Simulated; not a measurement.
# As4Li3NaBe4, r2SCAN: a self-consistent calculation at fixed positions

Program: an electronic-structure code (development build), plane waves with its own PAW datasets. The cell is a crystal's, with a point defect. It was generated, and needn't be a real material.

## Input

Lengths are in Å, energies in eV and positions fractional. Keys for the starting density, mixing and convergence are left out.

```yaml
crystal:
  lattice:
    - [7.85585, -0.000546, -0.12579]
    - [-0.000273, 3.947512, -0.108934]
    - [-0.104333, -0.180705, 6.287165]
  atoms:
    - { symbol: As, position: [0.011852, 0.50843, 0.802477] }
    - { symbol: As, position: [0.494914, 0.552721, 0.789264] }
    - { symbol: As, position: [0.228234, 0.978623, 0.227965] }
    - { symbol: As, position: [0.733241, 0.007414, 0.203703] }
    - { symbol: Li, position: [0.006856, 0.474794, 0.343946] }
    - { symbol: Li, position: [0.501224, 0.504135, 0.358438] }
    - { symbol: Li, position: [0.242271, 0.919465, 0.655562] }
    - { symbol: Na, position: [0.741255, 0.014664, 0.638783] }
    - { symbol: Be, position: [0.001617, 0.004158, 0.022276] }
    - { symbol: Be, position: [0.502874, 0.049054, 0.99288] }
    - { symbol: Be, position: [0.250767, 0.520114, 0.009274] }
    - { symbol: Be, position: [0.749872, 0.499543, 0.004525] }
kpoints:
  mp_grid: { grid: [3, 5, 3], shift: [0.0, 0.0, 0.0] }
magnetization:
  spin_polarized: false
scf:
  occupations: { method: fermi_dirac, width: 0.0478 }
  lower_state_search: "off"
hamiltonian:
  pseudopotentials: { kind: paw }
  xc: r2scan
basis:
  ecutwfc: 500
```

## Result

- Free energy: -21941.3628 eV per cell, -1828.4469 eV per atom (its zero depends on the PAW datasets)
- Energy extrapolated to zero smearing: -21941.3628 eV per cell
- Valence electrons: 86
- k-points at the start of the run: 23
- Spin: not polarised

Electrons near each atom are the smooth valence density's integral over a sphere (radii in Å: As 1.40, Li 1.40, Na 1.40, Be 1.31). The spheres may overlap, only waves up to 11 Å⁻¹ are summed, and the values aren't ionic charges.

| Atom | Electrons |
|---|---|
| As 1 | 14.30 |
| As 2 | 14.31 |
| As 3 | 14.31 |
| As 4 | 14.35 |
| Li 5 | 2.54 |
| Li 6 | 2.51 |
| Li 7 | 2.61 |
| Na 8 | 8.36 |
| Be 9 | 1.94 |
| Be 10 | 1.87 |
| Be 11 | 1.92 |
| Be 12 | 1.82 |

Long-wave Fourier components of the smooth valence density, as its integral over the cell times exp(-iG·r), in electrons:

| h k l | d, Å | Re | Im |
|---|---|---|---|
| 1 0 0 | 7.853 | 0.09 | 4.19 |
| 0 0 1 | 6.277 | 9.69 | 3.59 |
| 1 0 -1 | 4.983 | 4.48 | -0.79 |
| 1 0 1 | 4.827 | -1.97 | -3.45 |
| 0 1 0 | 3.943 | 5.50 | 5.35 |
| 2 0 0 | 3.926 | -4.66 | -7.94 |
| 1 -1 0 | 3.526 | -4.36 | 9.57 |
| 1 1 0 | 3.521 | 3.45 | 3.82 |
| 0 1 -1 | 3.427 | -1.01 | 33.2 |
| 2 0 -1 | 3.379 | 8.60 | -32.3 |
| 2 0 1 | 3.281 | 1.20 | 30.1 |
| 0 1 1 | 3.257 | -8.02 | -30.0 |
| 1 1 -1 | 3.160 | 0.88 | -0.52 |
| 0 0 2 | 3.139 | -36.9 | -2.32 |

This state isn't known to be the ground state.
